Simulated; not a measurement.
# Se4Eu2, RPBE: a self-consistent calculation at fixed positions

Program: an electronic-structure code (development build), plane waves with its own PAW datasets. The cell is a known structure type with other elements put in, then strained and with its atoms displaced. It was generated, and needn't be a real material.

## Input

Lengths are in Å, energies in eV and positions fractional. Keys for the starting density, mixing and convergence are left out.

```yaml
crystal:
  lattice:
    - [4.247503, -0.00183, 0.004953]
    - [-0.00183, 4.249004, -0.001402]
    - [0.010105, -0.002861, 8.669709]
  atoms:
    - { symbol: Se, position: [0.025307, 0.057597, 0.021449] }
    - { symbol: Se, position: [0.499176, 0.445992, 0.989947] }
    - { symbol: Se, position: [0.492182, 0.993069, 0.62393] }
    - { symbol: Se, position: [0.032036, 0.511432, 0.375888] }
    - { symbol: Eu, position: [0.553767, 0.015897, 0.289418] }
    - { symbol: Eu, position: [0.948735, 0.489492, 0.70755] }
kpoints:
  mp_grid: { grid: [4, 4, 2], shift: [0.5, 0.5, 0.5] }
magnetization:
  spin_polarized: false
scf:
  occupations: { method: methfessel_paxton, width: 0.0231 }
  lower_state_search: "off"
hamiltonian:
  pseudopotentials: { kind: paw }
  xc: rpbe
basis:
  ecutwfc: 420
```

## Result

- Free energy: -39449.1347 eV per cell, -6574.8558 eV per atom (its zero depends on the PAW datasets)
- Energy extrapolated to zero smearing: -39449.1342 eV per cell
- Valence electrons: 98
- k-points at the start of the run: 16
- Spin: not polarised

Electrons near each atom are the smooth valence density's integral over a sphere (radii in Å: Se 1.40, Eu 1.40). The spheres may overlap, only waves up to 11 Å⁻¹ are summed, and the values aren't ionic charges.

| Atom | Electrons |
|---|---|
| Se 1 | 14.86 |
| Se 2 | 14.86 |
| Se 3 | 15.09 |
| Se 4 | 15.08 |
| Eu 5 | 14.67 |
| Eu 6 | 14.65 |

Long-wave Fourier components of the smooth valence density, as its integral over the cell times exp(-iG·r), in electrons:

| h k l | d, Å | Re | Im |
|---|---|---|---|
| 0 0 1 | 8.670 | 0.56 | -1.18 |
| 0 0 2 | 4.335 | 4.26 | -2.26 |
| 0 1 0 | 4.249 | -0.10 | -9.42 |
| 1 0 0 | 4.247 | -0.36 | 2.63 |
| 1 0 1 | 3.818 | -1.70 | -0.51 |
| 0 1 -1 | 3.816 | 0.49 | -2.10 |
| 0 1 1 | 3.814 | -0.43 | -15.9 |
| 1 0 -1 | 3.811 | 1.13 | -2.87 |
| 1 0 2 | 3.037 | 0.92 | 1.24 |
| 0 1 -2 | 3.035 | 0.24 | 10.6 |
| 0 1 2 | 3.033 | -1.25 | -22.3 |
| 1 0 -2 | 3.030 | -1.59 | -15.7 |
| 1 -1 0 | 3.005 | -19.6 | -0.20 |
| 1 1 0 | 3.003 | -19.3 | 0.63 |

This state isn't known to be the ground state.
